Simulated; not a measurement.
# F5KTl2Mo, PBE: a self-consistent calculation at fixed positions

Program: an electronic-structure code (development build), plane waves with its own PAW datasets. The cell is a crystal's, with a point defect. It was generated, and needn't be a real material.

## Input

Lengths are in Å, energies in eV and positions fractional. Keys for the starting density, mixing and convergence are left out.

```yaml
crystal:
  lattice:
    - [-0.030521, 4.415809, 4.317604]
    - [4.281219, -0.086145, 4.373228]
    - [4.273744, 4.463958, -0.07867]
  atoms:
    - { symbol: F, position: [0.768277, 0.226836, 0.222972] }
    - { symbol: F, position: [0.215912, 0.78263, 0.233723] }
    - { symbol: F, position: [0.780637, 0.22997, 0.778065] }
    - { symbol: F, position: [0.236044, 0.215695, 0.764092] }
    - { symbol: F, position: [0.785794, 0.775555, 0.219816] }
    - { symbol: K, position: [0.503459, 0.50945, 0.493224] }
    - { symbol: Tl, position: [0.256112, 0.241405, 0.258754] }
    - { symbol: Tl, position: [0.757414, 0.740279, 0.760108] }
    - { symbol: Mo, position: [0.995523, 0.987414, 0.003302] }
kpoints:
  mp_grid: { grid: [4, 4, 4], shift: [0.0, 0.0, 0.5] }
magnetization:
  spin_polarized: false
scf:
  occupations: { method: fermi_dirac }
  lower_state_search: "off"
hamiltonian:
  pseudopotentials: { kind: paw }
  xc: pbe
basis:
  ecutwfc: 420
```

## Result

- Free energy: -33425.3948 eV per cell, -3713.9328 eV per atom (its zero depends on the PAW datasets)
- Energy extrapolated to zero smearing: -33425.2228 eV per cell
- Valence electrons: 84
- k-points at the start of the run: 32
- Spin: not polarised

Electrons near each atom are the smooth valence density's integral over a sphere (radii in Å: F 0.96, K 1.40, Tl 1.40, Mo 1.40). The spheres may overlap, only waves up to 11 Å⁻¹ are summed, and the values aren't ionic charges.

| Atom | Electrons |
|---|---|
| F 1 | 6.72 |
| F 2 | 6.71 |
| F 3 | 6.72 |
| F 4 | 6.70 |
| F 5 | 6.78 |
| K 6 | 7.96 |
| Tl 7 | 11.12 |
| Tl 8 | 11.12 |
| Mo 9 | 13.10 |

Long-wave Fourier components of the smooth valence density, as its integral over the cell times exp(-iG·r), in electrons:

| h k l | d, Å | Re | Im |
|---|---|---|---|
| 0 1 0 | 5.118 | 9.29 | -5.09 |
| 0 0 1 | 5.107 | 8.65 | -6.73 |
| 1 0 0 | 5.036 | 9.28 | 6.62 |
| 1 1 1 | 4.989 | 9.89 | -5.21 |
| 1 0 1 | 4.481 | 5.25 | 2.56 |
| 1 1 0 | 4.383 | 5.18 | 0.58 |
| 0 1 1 | 4.293 | 16.9 | -1.35 |
| 0 1 -1 | 3.182 | 12.1 | 2.09 |
| 1 -1 0 | 3.114 | 22.7 | -1.84 |
| 2 1 1 | 3.087 | 11.9 | 1.03 |
| 1 1 2 | 3.086 | 22.5 | -1.17 |
| 1 0 -1 | 3.075 | 22.4 | 3.60 |
| 1 2 1 | 3.058 | 22.5 | -2.42 |
| 1 -1 1 | 2.714 | -0.34 | 4.21 |

This state isn't known to be the ground state.
